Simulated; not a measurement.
# Ge4Ir4Ho4, r2SCAN: a self-consistent calculation at fixed positions

Program: an electronic-structure code (development build), plane waves with its own PAW datasets. The cell is a known structure type with other elements put in, then strained and with its atoms displaced. It was generated, and needn't be a real material.

## Input

Lengths are in Å, energies in eV and positions fractional. Keys for the starting density, mixing and convergence are left out.

```yaml
crystal:
  lattice:
    - [6.805853, -0.076837, 0.04915]
    - [-0.047363, 4.195412, 0.014673]
    - [0.054086, 0.026194, 7.662293]
  atoms:
    - { symbol: Ge, position: [0.71628, 0.179956, 0.409677] }
    - { symbol: Ge, position: [0.793443, 0.717664, 0.934973] }
    - { symbol: Ge, position: [0.182063, 0.291963, 0.14569] }
    - { symbol: Ge, position: [0.278538, 0.733738, 0.597027] }
    - { symbol: Ir, position: [0.344675, 0.262513, 0.426942] }
    - { symbol: Ir, position: [0.134416, 0.738761, 0.944694] }
    - { symbol: Ir, position: [0.82861, 0.237634, 0.097971] }
    - { symbol: Ir, position: [0.655986, 0.747252, 0.559345] }
    - { symbol: Ho, position: [0.007226, 0.253043, 0.658286] }
    - { symbol: Ho, position: [0.522971, 0.712633, 0.183952] }
    - { symbol: Ho, position: [0.526882, 0.222932, 0.819103] }
    - { symbol: Ho, position: [0.96046, 0.692653, 0.307653] }
kpoints:
  mp_grid: { grid: [3, 4, 3], shift: [0.5, 0.0, 0.5] }
magnetization:
  spin_polarized: false
scf:
  occupations: { method: fermi_dirac }
  lower_state_search: standard
hamiltonian:
  pseudopotentials: { kind: paw }
  xc: r2scan
basis:
  ecutwfc: 500
```

## Result

- Free energy: -110325.5778 eV per cell, -9193.7981 eV per atom (its zero depends on the PAW datasets)
- Energy extrapolated to zero smearing: -110324.8338 eV per cell
- Valence electrons: 208
- k-points at the start of the run: 19
- Spin: not polarised

Electrons near each atom are the smooth valence density's integral over a sphere (radii in Å: Ge 1.40, Ir 1.40, Ho 1.40). The spheres may overlap, only waves up to 11 Å⁻¹ are summed, and the values aren't ionic charges.

| Atom | Electrons |
|---|---|
| Ge 1 | 13.84 |
| Ge 2 | 13.63 |
| Ge 3 | 13.44 |
| Ge 4 | 13.29 |
| Ir 5 | 16.20 |
| Ir 6 | 16.05 |
| Ir 7 | 16.38 |
| Ir 8 | 16.30 |
| Ho 9 | 19.02 |
| Ho 10 | 19.10 |
| Ho 11 | 18.95 |
| Ho 12 | 19.31 |

Long-wave Fourier components of the smooth valence density, as its integral over the cell times exp(-iG·r), in electrons:

| h k l | d, Å | Re | Im |
|---|---|---|---|
| 0 0 1 | 7.662 | -4.34 | -11.7 |
| 1 0 0 | 6.804 | 4.01 | 12.4 |
| 1 0 1 | 5.124 | 14.1 | 1.14 |
| 1 0 -1 | 5.051 | 3.01 | 8.25 |
| 0 1 0 | 4.194 | -9.87 | 0.12 |
| 0 0 2 | 3.831 | 4.06 | -8.76 |
| 0 1 1 | 3.690 | 5.35 | 15.0 |
| 0 1 -1 | 3.668 | -13.3 | -1.51 |
| 1 -1 0 | 3.607 | -2.76 | 6.95 |
| 1 1 0 | 3.535 | -10.2 | 6.25 |
| 2 0 0 | 3.402 | 4.47 | -8.29 |
| 1 0 2 | 3.359 | -9.30 | -4.95 |
| 1 0 -2 | 3.318 | 11.1 | 10.2 |
| 1 -1 1 | 3.265 | 4.24 | -18.6 |

This state isn't known to be the ground state.
